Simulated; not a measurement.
# Si2OK2Pb2, r2SCAN: a self-consistent calculation at fixed positions

Program: an electronic-structure code (development build), plane waves with its own PAW datasets. The cell is disordered. It was generated, and needn't be a real material.

## Input

Lengths are in Å, energies in eV and positions fractional. Keys for the starting density, mixing and convergence are left out.

```yaml
crystal:
  lattice:
    - [5.71358, 0.217231, 0.454937]
    - [-0.051413, 7.265053, 0.348903]
    - [0.214118, -0.025252, 5.469591]
  atoms:
    - { symbol: Si, position: [0.806034, 0.382625, 0.926742] }
    - { symbol: Si, position: [0.447276, 0.921223, 0.106131] }
    - { symbol: O, position: [0.208066, 0.939587, 0.509032] }
    - { symbol: K, position: [0.753187, 0.740015, 0.540309] }
    - { symbol: K, position: [0.38357, 0.322427, 0.391105] }
    - { symbol: Pb, position: [0.962045, 0.999651, 0.000584] }
    - { symbol: Pb, position: [0.220759, 0.613092, 0.895655] }
kpoints:
  mp_grid: { grid: [3, 3, 4], shift: [0.0, 0.0, 0.0] }
magnetization:
  spin_polarized: false
scf:
  occupations: { method: fermi_dirac }
  lower_state_search: "off"
hamiltonian:
  pseudopotentials: { kind: paw }
  xc: r2scan
basis:
  ecutwfc: 500
```

## Result

- Free energy: -28769.1251 eV per cell, -4109.8750 eV per atom (its zero depends on the PAW datasets)
- Energy extrapolated to zero smearing: -28769.0686 eV per cell
- Valence electrons: 60
- k-points at the start of the run: 19
- Spin: not polarised

Electrons near each atom are the smooth valence density's integral over a sphere (radii in Å: Si 1.40, O 0.95, K 1.40, Pb 1.40). The spheres may overlap, only waves up to 11 Å⁻¹ are summed, and the values aren't ionic charges.

| Atom | Electrons |
|---|---|
| Si 1 | 2.82 |
| Si 2 | 2.79 |
| O 3 | 5.37 |
| K 4 | 7.84 |
| K 5 | 7.82 |
| Pb 6 | 11.94 |
| Pb 7 | 11.96 |

Long-wave Fourier components of the smooth valence density, as its integral over the cell times exp(-iG·r), in electrons:

| h k l | d, Å | Re | Im |
|---|---|---|---|
| 0 1 0 | 7.264 | 4.87 | 10.3 |
| 1 0 0 | 5.693 | 7.78 | -9.87 |
| 0 0 1 | 5.431 | 6.53 | 3.99 |
| 1 1 0 | 4.547 | 9.33 | 9.18 |
| 0 1 1 | 4.434 | -6.58 | -3.67 |
| 1 -1 0 | 4.418 | 9.77 | -0.38 |
| 0 1 -1 | 4.270 | 9.56 | 5.47 |
| 1 0 1 | 4.181 | 12.9 | 3.80 |
| 1 0 -1 | 3.719 | 10.5 | -6.63 |
| 1 1 1 | 3.708 | 15.1 | 9.31 |
| 0 2 0 | 3.632 | 5.39 | 1.50 |
| 1 -1 1 | 3.545 | -12.1 | 7.15 |
| 1 -1 -1 | 3.320 | -4.15 | 18.0 |
| 1 1 -1 | 3.300 | 15.2 | 2.78 |

This state isn't known to be the ground state.
